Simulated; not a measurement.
# NLa, r2SCAN: a self-consistent calculation at fixed positions

Program: an electronic-structure code (development build), plane waves with its own PAW datasets. The cell is a known structure type with other elements put in, at an estimated volume. It was generated, and needn't be a real material.

## Input

Lengths are in Å, energies in eV and positions fractional. Keys for the starting density, mixing and convergence are left out.

```yaml
crystal:
  lattice:
    - [0.0, 2.663606, 2.663606]
    - [2.663606, 0.0, 2.663606]
    - [2.663606, 2.663606, 0.0]
  atoms:
    - { symbol: "N", position: [0.0, 0.0, 0.0] }
    - { symbol: La, position: [0.5, 0.5, 0.5] }
kpoints:
  mp_grid: { grid: [6, 6, 6], shift: [0.0, 0.0, 0.0] }
magnetization:
  spin_polarized: false
scf:
  occupations: { method: fermi_dirac }
  lower_state_search: "off"
hamiltonian:
  pseudopotentials: { kind: paw }
  xc: r2scan
basis:
  ecutwfc: 500
```

## Result

- Free energy: -6652.5234 eV per cell, -3326.2617 eV per atom (its zero depends on the PAW datasets)
- Energy extrapolated to zero smearing: -6652.5206 eV per cell
- Valence electrons: 16
- k-points at the start of the run: 16
- Spin: not polarised

Electrons near each atom are the smooth valence density's integral over a sphere (radii in Å: N 1.02, La 1.40). The spheres may overlap, only waves up to 11 Å⁻¹ are summed, and the values aren't ionic charges.

| Atom | Electrons |
|---|---|
| N 1 | 4.75 |
| La 2 | 8.22 |

Long-wave Fourier components of the smooth valence density, as its integral over the cell times exp(-iG·r), in electrons:

| h k l | d, Å | Re | Im |
|---|---|---|---|
| 0 0 1 | 3.076 | -0.57 | 0.00 |
| 0 1 0 | 3.076 | -0.57 | 0.00 |
| 1 0 0 | 3.076 | -0.57 | 0.00 |
| 1 1 1 | 3.076 | -0.57 | 0.00 |
| 0 1 1 | 2.664 | 6.43 | 0.00 |
| 1 0 1 | 2.664 | 6.43 | 0.00 |
| 1 1 0 | 2.664 | 6.43 | 0.00 |
| 0 1 -1 | 1.883 | 2.82 | 0.00 |
| 1 0 -1 | 1.883 | 2.82 | 0.00 |
| 1 1 2 | 1.883 | 2.82 | 0.00 |
| 1 -1 0 | 1.883 | 2.82 | 0.00 |
| 1 2 1 | 1.883 | 2.82 | 0.00 |
| 2 1 1 | 1.883 | 2.82 | 0.00 |
| 0 1 2 | 1.606 | 0.79 | 0.00 |

This state isn't known to be the ground state.
